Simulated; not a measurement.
# O4BrGdBi2Ir, PBE: a self-consistent calculation at fixed positions

Program: an electronic-structure code (development build), plane waves with its own PAW datasets. The cell is a crystal's, with a point defect. It was generated, and needn't be a real material.

## Input

Lengths are in Å, energies in eV and positions fractional. Keys for the starting density, mixing and convergence are left out.

```yaml
crystal:
  lattice:
    - [3.996109, 0.062642, 0.044831]
    - [0.062642, 4.041749, 0.000283]
    - [0.105546, 0.000666, 9.614554]
  atoms:
    - { symbol: O, position: [0.491404, 0.982896, 0.838309] }
    - { symbol: O, position: [0.007215, 0.499402, 0.86176] }
    - { symbol: O, position: [0.489966, 0.999244, 0.157108] }
    - { symbol: O, position: [0.971247, 0.513685, 0.160543] }
    - { symbol: Br, position: [0.985657, 0.006507, 0.497116] }
    - { symbol: Gd, position: [0.021881, 0.970709, 0.990016] }
    - { symbol: Bi, position: [0.503317, 0.533901, 0.728762] }
    - { symbol: Bi, position: [0.512278, 0.474755, 0.253882] }
    - { symbol: Ir, position: [0.059129, 0.473273, 0.447671] }
kpoints:
  mp_grid: { grid: [5, 5, 2], shift: [0.0, 0.5, 0.5] }
magnetization:
  spin_polarized: false
scf:
  occupations: { method: fermi_dirac }
  lower_state_search: "off"
hamiltonian:
  pseudopotentials: { kind: paw }
  xc: pbe
basis:
  ecutwfc: 420
```

## Result

- Free energy: -51104.5259 eV per cell, -5678.2807 eV per atom (its zero depends on the PAW datasets)
- Energy extrapolated to zero smearing: -51104.1157 eV per cell
- Valence electrons: 96
- k-points at the start of the run: 25
- Spin: not polarised

Electrons near each atom are the smooth valence density's integral over a sphere (radii in Å: O 0.95, Br 1.40, Gd 1.40, Bi 1.40, Ir 1.40). The spheres may overlap, only waves up to 11 Å⁻¹ are summed, and the values aren't ionic charges.

| Atom | Electrons |
|---|---|
| O 1 | 5.66 |
| O 2 | 5.63 |
| O 3 | 5.65 |
| O 4 | 5.67 |
| Br 5 | 7.34 |
| Gd 6 | 15.77 |
| Bi 7 | 12.69 |
| Bi 8 | 13.02 |
| Ir 9 | 16.82 |

Long-wave Fourier components of the smooth valence density, as its integral over the cell times exp(-iG·r), in electrons:

| h k l | d, Å | Re | Im |
|---|---|---|---|
| 0 0 1 | 9.613 | 6.24 | -4.81 |
| 0 0 2 | 4.806 | -0.14 | 8.23 |
| 0 1 0 | 4.040 | -15.3 | 1.59 |
| 1 0 0 | 3.994 | 8.53 | -4.88 |
| 0 1 -1 | 3.725 | 24.8 | -0.52 |
| 0 1 1 | 3.724 | 16.2 | 9.76 |
| 1 0 1 | 3.718 | 0.02 | -1.18 |
| 1 0 -1 | 3.660 | -0.14 | 5.26 |
| 0 0 3 | 3.204 | -12.2 | -4.81 |
| 1 0 2 | 3.106 | 41.7 | 4.58 |
| 0 1 -2 | 3.093 | 18.6 | 3.37 |
| 0 1 2 | 3.092 | 21.1 | -3.95 |
| 1 0 -2 | 3.039 | 34.0 | -14.3 |
| 1 1 0 | 2.886 | 0.54 | 0.20 |

This state isn't known to be the ground state.
